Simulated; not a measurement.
# C2H4, a composed functional: a self-consistent calculation at fixed positions

Program: an electronic-structure code (development build), plane waves with its own PAW datasets. The system is an isolated atom, molecule or cluster in a periodic box.

## Input

Lengths are in Å, energies in eV and positions fractional. Keys for the starting density, mixing and convergence are left out.

```yaml
crystal:
  lattice:
    - [10.282939, 0.0, 0.0]
    - [0.0, 10.140301, 0.0]
    - [0.0, 0.0, 11.011042]
  atoms:
    - { symbol: C, position: [0.515570007, 0.586982768, 0.441076512], spin: 1.0 }
    - { symbol: C, position: [0.544682008, 0.508007424, 0.555652412], spin: 1.0 }
    - { symbol: H, position: [0.417598789, 0.568299249, 0.411422579] }
    - { symbol: H, position: [0.582401211, 0.552725513, 0.368572709] }
    - { symbol: H, position: [0.516603452, 0.564946356, 0.631427291] }
    - { symbol: H, position: [0.494428786, 0.413017232, 0.552869162] }
kpoints:
  mp_grid: { grid: [1, 1, 1], shift: [0.0, 0.0, 0.0] }
magnetization:
  spin_polarized: true
scf:
  occupations: { method: fermi_dirac, width: 0.0976 }
hamiltonian:
  pseudopotentials: { kind: paw }
  xc:
    exchange: { pbe: { weight: 1.0, kappa: 0.989, mu: 0.1138 } }
    correlation: lyp
basis:
  ecutwfc: 420
```

## Result

- Free energy: -549.1431 eV per cell, -91.5238 eV per atom (its zero depends on the PAW datasets)
- Energy extrapolated to zero smearing: -549.1430 eV per cell
- Valence electrons: 12
- k-points at the start of the run: 1
- Spin: collinear
- Total spin moment of the cell: about 2.0 μB

Electrons near each atom are the smooth valence density's integral over a sphere (radii in Å: C 1.06, H 0.66). The spheres may overlap, only waves up to 11 Å⁻¹ are summed, and the values aren't ionic charges. The spin moments are the program's own, from other spheres that don't overlap.

| Atom | Electrons | Spin moment, μB |
|---|---|---|
| C 1 | 4.20 | 0.17 |
| C 2 | 4.24 | 0.16 |
| H 3 | 0.87 | 0.03 |
| H 4 | 0.84 | 0.02 |
| H 5 | 0.91 | 0.02 |
| H 6 | 0.85 | 0.03 |

Long-wave Fourier components of the smooth valence density, as its integral over the cell times exp(-iG·r), in electrons:

| h k l | d, Å | Re | Im |
|---|---|---|---|
| 0 0 1 | 11.011 | -10.2 | -0.25 |
| 1 0 0 | 10.283 | -11.0 | 1.57 |
| 0 1 0 | 10.140 | -10.5 | 2.80 |
| 1 0 1 | 7.515 | 9.21 | -1.14 |
| 1 0 -1 | 7.515 | 9.63 | -1.47 |
| 0 1 1 | 7.459 | 9.91 | -2.27 |
| 0 1 -1 | 7.459 | 7.98 | -2.36 |
| 1 1 0 | 7.220 | 9.39 | -4.01 |
| 1 -1 0 | 7.220 | 9.89 | 1.13 |
| 1 1 1 | 6.038 | -8.71 | 3.38 |
| 1 1 -1 | 6.038 | -7.39 | 3.27 |
| 1 -1 1 | 6.038 | -7.35 | -0.94 |
| 1 -1 -1 | 6.038 | -9.51 | -0.92 |
| 0 0 2 | 5.505 | 6.05 | 0.33 |

This state isn't known to be the ground state.
